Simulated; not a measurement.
# Br4O4Er4, PBE: a self-consistent calculation at fixed positions

Program: an electronic-structure code (development build), plane waves with its own PAW datasets. The cell is a known structure type with other elements put in, then strained and with its atoms displaced. It was generated, and needn't be a real material.

## Input

Lengths are in Å, energies in eV and positions fractional. Keys for the starting density, mixing and convergence are left out.

```yaml
crystal:
  lattice:
    - [7.641373, 0.00793, -0.007779]
    - [0.003965, 3.731453, 0.017417]
    - [3.812894, 0.038862, 7.564391]
  atoms:
    - { symbol: Br, position: [0.445473, 0.996636, 0.647104] }
    - { symbol: Br, position: [0.942192, 0.987793, 0.646819] }
    - { symbol: Br, position: [0.338354, 0.473916, 0.345359] }
    - { symbol: Br, position: [0.837951, 0.469339, 0.345312] }
    - { symbol: O, position: [0.008115, 0.02213, 0.001956] }
    - { symbol: O, position: [0.502878, 0.967576, 0.986767] }
    - { symbol: O, position: [0.249809, 0.498735, 0.017037] }
    - { symbol: O, position: [0.750396, 0.490228, 0.013443] }
    - { symbol: Er, position: [0.156058, 0.985093, 0.162661], spin: 3.0 }
    - { symbol: Er, position: [0.69525, 0.977635, 0.145756], spin: 3.0 }
    - { symbol: Er, position: [0.087883, 0.492213, 0.866179], spin: 3.0 }
    - { symbol: Er, position: [0.591706, 0.464123, 0.851168], spin: 3.0 }
kpoints:
  mp_grid: { grid: [3, 5, 3], shift: [0.0, 0.5, 0.5] }
magnetization:
  spin_polarized: true
scf:
  occupations: { method: fermi_dirac, width: 0.0127 }
hamiltonian:
  pseudopotentials: { kind: paw }
  xc: pbe
basis:
  ecutwfc: 420
```

## Result

- Free energy: -61772.2684 eV per cell, -5147.6890 eV per atom (its zero depends on the PAW datasets)
- Energy extrapolated to zero smearing: -61772.2684 eV per cell
- Valence electrons: 140
- k-points at the start of the run: 23
- Spin: collinear
- Total spin moment of the cell: about 12.0 μB

Electrons near each atom are the smooth valence density's integral over a sphere (radii in Å: Br 1.40, O 0.95, Er 1.40). The spheres may overlap, only waves up to 11 Å⁻¹ are summed, and the values aren't ionic charges. The spin moments are the program's own, from other spheres that don't overlap.

| Atom | Electrons | Spin moment, μB |
|---|---|---|
| Br 1 | 6.14 | 0.03 |
| Br 2 | 6.14 | 0.03 |
| Br 3 | 6.14 | 0.04 |
| Br 4 | 6.20 | 0.03 |
| O 5 | 5.87 | 0.06 |
| O 6 | 5.75 | 0.09 |
| O 7 | 5.79 | 0.08 |
| O 8 | 5.81 | 0.07 |
| Er 9 | 20.12 | 2.83 |
| Er 10 | 20.15 | 2.83 |
| Er 11 | 20.19 | 2.82 |
| Er 12 | 20.09 | 2.84 |

Long-wave Fourier components of the smooth valence density, as the integral over the cell of the density times exp(-iG·r), in electrons:

| h k l | d, Å | Re | Im |
|---|---|---|---|
| 0 0 1 | 7.568 | 57.1 | -2.98 |
| 1 0 0 | 6.827 | 4.47 | 2.46 |
| 1 0 1 | 6.816 | 2.63 | -3.44 |
| 1 0 -1 | 4.214 | 3.11 | 6.57 |
| 1 0 2 | 4.206 | 2.65 | -2.77 |
| 2 0 1 | 3.821 | -0.20 | -5.42 |
| 0 0 2 | 3.784 | -3.23 | 0.01 |
| 0 1 0 | 3.731 | 0.17 | -1.69 |
| 2 0 0 | 3.413 | -2.36 | -42.0 |
| 2 0 2 | 3.408 | 6.44 | 34.7 |
| 0 1 1 | 3.359 | 2.50 | -36.2 |
| 0 1 -1 | 3.334 | -7.12 | 36.1 |
| 1 1 1 | 3.281 | -0.19 | 0.26 |
| 1 -1 0 | 3.277 | 1.96 | 0.64 |

This state isn't known to be the ground state. An open f shell has many self-consistent states, and a run often ends in a higher one.
